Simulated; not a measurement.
# PbMo, LDA with spin-orbit coupling: a self-consistent calculation at fixed positions

Program: an electronic-structure code (development build), plane waves with its own PAW datasets. The cell is a known structure type with other elements put in, then strained and with its atoms displaced. It was generated, and needn't be a real material.

## Input

Lengths are in Å, energies in eV and positions fractional. Keys for the starting density, mixing and convergence are left out.

```yaml
crystal:
  lattice:
    - [3.709908, -0.008345, 0.043996]
    - [-0.008345, 3.643477, 0.046602]
    - [0.043996, 0.046602, 3.558831]
  atoms:
    - { symbol: Pb, position: [0.973361, 0.983601, 0.019633] }
    - { symbol: Mo, position: [0.518804, 0.503401, 0.467688], spin: 2, spin_axis: [0.99993, -0.00225, 0.01186] }
kpoints:
  mp_grid: { grid: [5, 5, 5], shift: [0.5, 0.5, 0.0] }
magnetization:
  noncollinear: true
  spin_orbit: true
scf:
  occupations: { method: cold, width: 0.1199 }
hamiltonian:
  pseudopotentials: { kind: paw_fr }
  xc: lda
basis:
  ecutwfc: 420
```

## Result

- Free energy: -16480.5346 eV per cell, -8240.2673 eV per atom (its zero depends on the PAW datasets)
- Energy extrapolated to zero smearing: -16480.5353 eV per cell
- Valence electrons: 28
- k-points at the start of the run: 125
- Spin: spinor wavefunctions
- Total spin moment of the cell: about (0.6, -0.1, -0.1) μB

Electrons near each atom are the smooth valence density's integral over a sphere (radii in Å: Pb 1.40, Mo 1.40). The spheres may overlap, only waves up to 11 Å⁻¹ are summed, and the values aren't ionic charges. The spin moments are the program's own, under a smooth weight round each atom that overlaps its neighbours', so an atom can show some of a neighbour's spin and they needn't add up to the total.

| Atom | Electrons | Spin moment (x, y, z), μB |
|---|---|---|
| Pb 1 | 12.13 | 0.00, 0.00, 0.00 |
| Mo 2 | 12.25 | 0.43, -0.08, -0.07 |

Long-wave Fourier components of the smooth valence density, as its integral over the cell times exp(-iG·r), in electrons:

| h k l | d, Å | Re | Im |
|---|---|---|---|
| 1 0 0 | 3.709 | -0.25 | 2.62 |
| 0 1 0 | 3.643 | -0.23 | 1.13 |
| 0 0 1 | 3.557 | -0.04 | -2.91 |
| 1 -1 0 | 2.605 | 12.8 | -0.23 |
| 1 0 1 | 2.599 | 12.8 | 0.83 |
| 1 1 0 | 2.592 | 12.4 | 0.76 |
| 0 1 1 | 2.579 | 12.6 | 1.04 |
| 1 0 -1 | 2.537 | 11.8 | -0.24 |
| 0 1 -1 | 2.513 | 11.9 | -0.04 |
| 1 1 1 | 2.131 | -0.19 | 0.39 |
| 1 -1 -1 | 2.103 | -0.01 | 2.27 |
| 1 -1 1 | 2.100 | -0.13 | -0.78 |
| 1 1 -1 | 2.061 | -0.20 | 3.24 |
| 2 0 0 | 1.855 | 7.18 | 0.30 |

This state isn't known to be the ground state.
